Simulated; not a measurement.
# Zn2Al4O8, a composed functional: a self-consistent calculation at fixed positions

Program: an electronic-structure code (development build), plane waves with its own PAW datasets. The cell is a known structure type with other elements put in, at an estimated volume, with no exact symmetry. It was generated, and needn't be a real material. It carries a charge of -2 e.

## Input

Lengths are in Å, energies in eV and positions fractional. Keys for the starting density, mixing and convergence are left out.

```yaml
crystal:
  lattice:
    - [-0.00977197, 4.12312796, 4.16444338]
    - [4.18875185, -0.02650477, 4.18117517]
    - [4.18266591, 4.13377583, -0.02041984]
  atoms:
    - { symbol: Zn, position: [0.135215, 0.118625, 0.128311] }
    - { symbol: Zn, position: [0.866917, 0.878555, 0.877774] }
    - { symbol: Al, position: [0.487757, 0.507003, 0.504217] }
    - { symbol: Al, position: [0.998946, 0.498579, 0.498404] }
    - { symbol: Al, position: [0.494974, 0.506494, 0.001533] }
    - { symbol: Al, position: [0.495275, 0.001007, 0.499602] }
    - { symbol: O, position: [0.265422, 0.264651, 0.264907] }
    - { symbol: O, position: [0.290246, 0.740842, 0.732226] }
    - { symbol: O, position: [0.259938, 0.265638, 0.704614] }
    - { symbol: O, position: [0.732346, 0.289459, 0.742438] }
    - { symbol: O, position: [0.712471, 0.268078, 0.256732] }
    - { symbol: O, position: [0.741442, 0.734889, 0.729881] }
    - { symbol: O, position: [0.259421, 0.698644, 0.265342] }
    - { symbol: O, position: [0.739621, 0.745247, 0.282463] }
kpoints:
  mp_grid: { grid: [4, 4, 4], shift: [0.5, 0.5, 0.5] }
magnetization:
  spin_polarized: false
scf:
  occupations: { method: fermi_dirac }
  lower_state_search: "off"
hamiltonian:
  pseudopotentials: { kind: paw }
  xc:
    exchange: { pbe: { weight: 1.0, kappa: 0.613, mu: 0.2225 } }
    correlation: { pbe: { weight: 1.0, beta: 0.0861 } }
total_charge: -2
basis:
  ecutwfc: 420
```

## Result

- Free energy: -13284.3457 eV per cell, -948.8818 eV per atom (its zero depends on the PAW datasets)
- Energy extrapolated to zero smearing: -13284.3077 eV per cell
- Valence electrons: 86
- k-points at the start of the run: 32
- Spin: not polarised

Electrons near each atom are the smooth valence density's integral over a sphere (radii in Å: Zn 1.40, Al 1.40, O 0.95). The spheres may overlap, only waves up to 11 Å⁻¹ are summed, and the values aren't ionic charges.

| Atom | Electrons |
|---|---|
| Zn 1 | 11.74 |
| Zn 2 | 11.85 |
| Al 3 | 3.24 |
| Al 4 | 3.45 |
| Al 5 | 3.37 |
| Al 6 | 3.34 |
| O 7 | 5.85 |
| O 8 | 5.84 |
| O 9 | 5.83 |
| O 10 | 5.81 |
| O 11 | 5.80 |
| O 12 | 5.82 |
| O 13 | 5.86 |
| O 14 | 5.82 |

Long-wave Fourier components of the smooth valence density, as the integral over the cell of the density times exp(-iG·r), in electrons:

| h k l | d, Å | Re | Im |
|---|---|---|---|
| 0 1 0 | 4.836 | 6.24 | 0.13 |
| 0 0 1 | 4.827 | 6.01 | -0.43 |
| 1 0 0 | 4.810 | 5.56 | -0.26 |
| 1 1 1 | 4.795 | -5.37 | 0.30 |
| 0 1 1 | 4.191 | 0.53 | -0.07 |
| 1 1 0 | 4.183 | -0.66 | 0.79 |
| 1 0 1 | 4.142 | -1.21 | 0.82 |
| 1 0 -1 | 2.962 | 17.6 | 1.06 |
| 1 2 1 | 2.959 | -18.2 | 1.25 |
| 0 1 -1 | 2.956 | 17.8 | -0.10 |
| 1 -1 0 | 2.951 | 17.7 | -0.17 |
| 1 1 2 | 2.940 | -17.9 | 0.63 |
| 2 1 1 | 2.930 | -17.6 | -0.54 |
| 0 2 1 | 2.528 | -8.96 | -0.21 |

This state isn't known to be the ground state.
